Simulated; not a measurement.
# NdNi5, r2SCAN: a self-consistent calculation at fixed positions

Program: an electronic-structure code (development build), plane waves with its own PAW datasets. The cell matches entry 1537879 of the Crystallography Open Database, at 1.007 times its volume per atom.

## Input

Lengths are in Å, energies in eV and positions fractional. Keys for the starting density, mixing and convergence are left out.

```yaml
crystal:
  lattice:
    - [4.96753623, 0.0, 0.0]
    - [-2.48376812, 4.30201066, 0.0]
    - [0.0, 0.0, 3.98525506]
  atoms:
    - { symbol: Nd, position: [0.0, 0.0, 0.0] }
    - { symbol: Ni, position: [0.3333, 0.6667, 0.0] }
    - { symbol: Ni, position: [0.6666, 0.3333, 0.0] }
    - { symbol: Ni, position: [0.5, 0.0, 0.5] }
    - { symbol: Ni, position: [0.5, 0.5, 0.5] }
    - { symbol: Ni, position: [0.0, 0.5, 0.5] }
kpoints:
  mp_grid: { grid: [4, 4, 5], shift: [0.0, 0.0, 0.5] }
magnetization:
  spin_polarized: false
scf:
  occupations: { method: cold, width: 0.0145 }
hamiltonian:
  pseudopotentials: { kind: paw }
  xc: r2scan
basis:
  ecutwfc: 500
```

## Result

- Free energy: -36569.9849 eV per cell, -6094.9975 eV per atom (its zero depends on the PAW datasets)
- Energy extrapolated to zero smearing: -36569.9848 eV per cell
- Valence electrons: 104
- k-points at the start of the run: 42 (the crystal's symmetry wasn't imposed)
- Spin: not polarised

Electrons near each atom are the smooth valence density's integral over a sphere (radii in Å: Nd 1.40, Ni 1.38). The spheres may overlap, only waves up to 11 Å⁻¹ are summed, and the values aren't ionic charges.

| Atom | Electrons |
|---|---|
| Nd 1 | 11.58 |
| Ni 2 | 17.84 |
| Ni 3 | 17.84 |
| Ni 4 | 17.86 |
| Ni 5 | 17.86 |
| Ni 6 | 17.86 |

Long-wave Fourier components of the smooth valence density, as its integral over the cell times exp(-iG·r), in electrons:

| h k l | d, Å | Re | Im |
|---|---|---|---|
| 1 -1 0 | 4.302 | -21.9 | 0.00 |
| 1 0 0 | 4.302 | -21.9 | 0.00 |
| 0 1 0 | 4.302 | -21.9 | 0.00 |
| 0 0 1 | 3.985 | -6.44 | 0.00 |
| 1 -1 1 | 2.924 | 6.29 | 0.00 |
| 1 -1 -1 | 2.924 | 6.29 | 0.00 |
| 1 0 1 | 2.924 | 6.29 | 0.00 |
| 1 0 -1 | 2.924 | 6.29 | 0.00 |
| 0 1 1 | 2.924 | 6.30 | 0.00 |
| 0 1 -1 | 2.924 | 6.30 | 0.00 |
| 2 -1 0 | 2.484 | 17.1 | 0.02 |
| 1 -2 0 | 2.484 | 17.1 | 0.01 |
| 1 1 0 | 2.484 | 17.1 | 0.01 |
| 2 -2 0 | 2.151 | 25.8 | -0.01 |

This state isn't known to be the ground state.
